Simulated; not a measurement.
# Si4Y2Li2F2, r2SCAN: a self-consistent calculation at fixed positions

Program: an electronic-structure code (development build), plane waves with its own PAW datasets. The cell is a stack of two films. It was generated, and needn't be a real material.

## Input

Lengths are in Å, energies in eV and positions fractional. Keys for the starting density, mixing and convergence are left out.

```yaml
crystal:
  lattice:
    - [3.318622, 0.013872, -0.019052]
    - [-0.96654, -3.18869, -0.022438]
    - [-0.080995, 0.128568, 14.172109]
  atoms:
    - { symbol: Si, position: [0.899133, 0.792109, 0.261583] }
    - { symbol: Si, position: [0.807663, 0.769678, 0.626945] }
    - { symbol: Si, position: [0.559659, 0.152878, 0.273068] }
    - { symbol: Si, position: [0.530669, 0.116086, 0.62525] }
    - { symbol: "Y", position: [0.168293, 0.444879, 0.087382] }
    - { symbol: "Y", position: [0.19081, 0.462199, 0.452627] }
    - { symbol: Li, position: [0.759591, 0.481047, 0.781284] }
    - { symbol: Li, position: [0.299958, 0.959879, 0.901883] }
    - { symbol: F, position: [0.248679, 0.119542, 0.790601] }
    - { symbol: F, position: [0.689763, 0.431507, 0.908418] }
kpoints:
  mp_grid: { grid: [6, 6, 2], shift: [0.5, 0.5, 0.5] }
magnetization:
  spin_polarized: false
scf:
  occupations: { method: fermi_dirac }
  lower_state_search: "off"
hamiltonian:
  pseudopotentials: { kind: paw }
  xc: r2scan
basis:
  ecutwfc: 500
```

## Result

- Free energy: -12302.0572 eV per cell, -1230.2057 eV per atom (its zero depends on the PAW datasets)
- Energy extrapolated to zero smearing: -12301.9890 eV per cell
- Valence electrons: 58
- k-points at the start of the run: 36
- Spin: not polarised

Electrons near each atom are the smooth valence density's integral over a sphere (radii in Å: Si 1.40, Y 1.40, Li 1.40, F 0.96). The spheres may overlap, only waves up to 11 Å⁻¹ are summed, and the values aren't ionic charges.

| Atom | Electrons |
|---|---|
| Si 1 | 4.36 |
| Si 2 | 4.52 |
| Si 3 | 4.34 |
| Si 4 | 4.47 |
| Y 5 | 8.88 |
| Y 6 | 8.93 |
| Li 7 | 3.93 |
| Li 8 | 4.34 |
| F 9 | 6.79 |
| F 10 | 6.76 |

Long-wave Fourier components of the smooth valence density, as its integral over the cell times exp(-iG·r), in electrons:

| h k l | d, Å | Re | Im |
|---|---|---|---|
| 0 0 1 | 14.170 | 3.25 | 4.27 |
| 0 0 2 | 7.085 | 0.90 | 4.74 |
| 0 0 3 | 4.723 | -7.80 | -3.83 |
| 0 0 4 | 3.542 | -2.77 | -1.50 |
| 0 1 0 | 3.184 | -9.17 | -8.56 |
| 1 0 0 | 3.172 | 1.09 | -7.29 |
| 0 1 -1 | 3.119 | -5.76 | -7.45 |
| 1 0 -1 | 3.106 | 0.86 | 5.27 |
| 0 1 1 | 3.095 | 1.36 | 1.10 |
| 1 0 1 | 3.084 | -3.13 | -2.16 |
| 0 1 -2 | 2.924 | -13.5 | 1.65 |
| 1 0 -2 | 2.912 | 2.69 | 0.58 |
| 0 1 2 | 2.885 | -6.79 | -0.10 |
| 1 0 2 | 2.877 | 0.29 | -5.22 |

This state isn't known to be the ground state.
